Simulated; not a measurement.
# Ir10P5, PBE: a self-consistent calculation at fixed positions

Program: an electronic-structure code (development build), plane waves with its own PAW datasets. The cell is a slab in vacuum. It was generated, and needn't be a real material.

## Input

Lengths are in Å, energies in eV and positions fractional. Keys for the starting density, mixing and convergence are left out.

```yaml
crystal:
  lattice:
    - [3.891641, 0.0, 0.0]
    - [-1.725998, 3.261983, 0.0]
    - [0.0, 0.0, 27.145417]
  atoms:
    - { symbol: Ir, position: [0.258973, 0.706815, 0.015452] }
    - { symbol: Ir, position: [0.64418, 0.364796, 0.137063] }
    - { symbol: Ir, position: [0.103562, 0.104841, 0.252741] }
    - { symbol: Ir, position: [0.45385, 0.679783, 0.373003] }
    - { symbol: Ir, position: [0.78467, 0.452315, 0.483012] }
    - { symbol: Ir, position: [0.999689, 0.078507, 0.074236] }
    - { symbol: Ir, position: [0.303277, 0.683634, 0.194962] }
    - { symbol: Ir, position: [0.721368, 0.371655, 0.306825] }
    - { symbol: Ir, position: [0.09743, 0.008485, 0.428421] }
    - { symbol: Ir, position: [0.480948, 0.769396, 0.558979] }
    - { symbol: P, position: [0.30565, 0.692096, 0.104568] }
    - { symbol: P, position: [0.757018, 0.374453, 0.228258] }
    - { symbol: P, position: [0.060989, 0.03273, 0.337717] }
    - { symbol: P, position: [0.448675, 0.750632, 0.458349] }
    - { symbol: P, position: [0.759492, 0.360689, 0.579455] }
kpoints:
  mp_grid: { grid: [5, 6, 1], shift: [0.5, 0.5, 0.0] }
magnetization:
  spin_polarized: false
scf:
  occupations: { method: fermi_dirac }
  lower_state_search: "off"
hamiltonian:
  pseudopotentials: { kind: paw }
  xc: pbe
basis:
  ecutwfc: 420
```

## Result

- Free energy: -123127.1743 eV per cell, -8208.4783 eV per atom (its zero depends on the PAW datasets)
- Energy extrapolated to zero smearing: -123127.0407 eV per cell
- Valence electrons: 195
- k-points at the start of the run: 15
- Spin: not polarised

Electrons near each atom are the smooth valence density's integral over a sphere (radii in Å: Ir 1.40, P 1.39). The spheres may overlap, only waves up to 11 Å⁻¹ are summed, and the values aren't ionic charges.

| Atom | Electrons |
|---|---|
| Ir 1 | 15.75 |
| Ir 2 | 16.37 |
| Ir 3 | 16.86 |
| Ir 4 | 16.49 |
| Ir 5 | 16.52 |
| Ir 6 | 16.31 |
| Ir 7 | 16.66 |
| Ir 8 | 16.72 |
| Ir 9 | 16.72 |
| Ir 10 | 16.29 |
| P 11 | 5.96 |
| P 12 | 6.72 |
| P 13 | 5.90 |
| P 14 | 6.22 |
| P 15 | 5.39 |

Long-wave Fourier components of the smooth valence density, as its integral over the cell times exp(-iG·r), in electrons:

| h k l | d, Å | Re | Im |
|---|---|---|---|
| 0 0 1 | 27.145 | -24.2 | -96.7 |
| 0 0 2 | 13.573 | 21.2 | -13.4 |
| 0 0 3 | 9.049 | -11.0 | -13.3 |
| 0 0 4 | 6.786 | 9.69 | -15.0 |
| 0 0 5 | 5.429 | 5.51 | -7.17 |
| 0 0 6 | 4.524 | -8.00 | -7.05 |
| 0 0 7 | 3.878 | 13.2 | -5.43 |
| 1 0 0 | 3.440 | -3.91 | -7.85 |
| 1 0 1 | 3.413 | 6.34 | -21.0 |
| 1 0 -1 | 3.413 | 16.9 | -11.6 |
| 0 0 8 | 3.393 | -5.79 | 3.40 |
| 1 0 2 | 3.334 | -1.04 | 3.56 |
| 1 0 -2 | 3.334 | 0.45 | -6.40 |
| 0 1 0 | 3.262 | -8.02 | 9.80 |

This state isn't known to be the ground state.
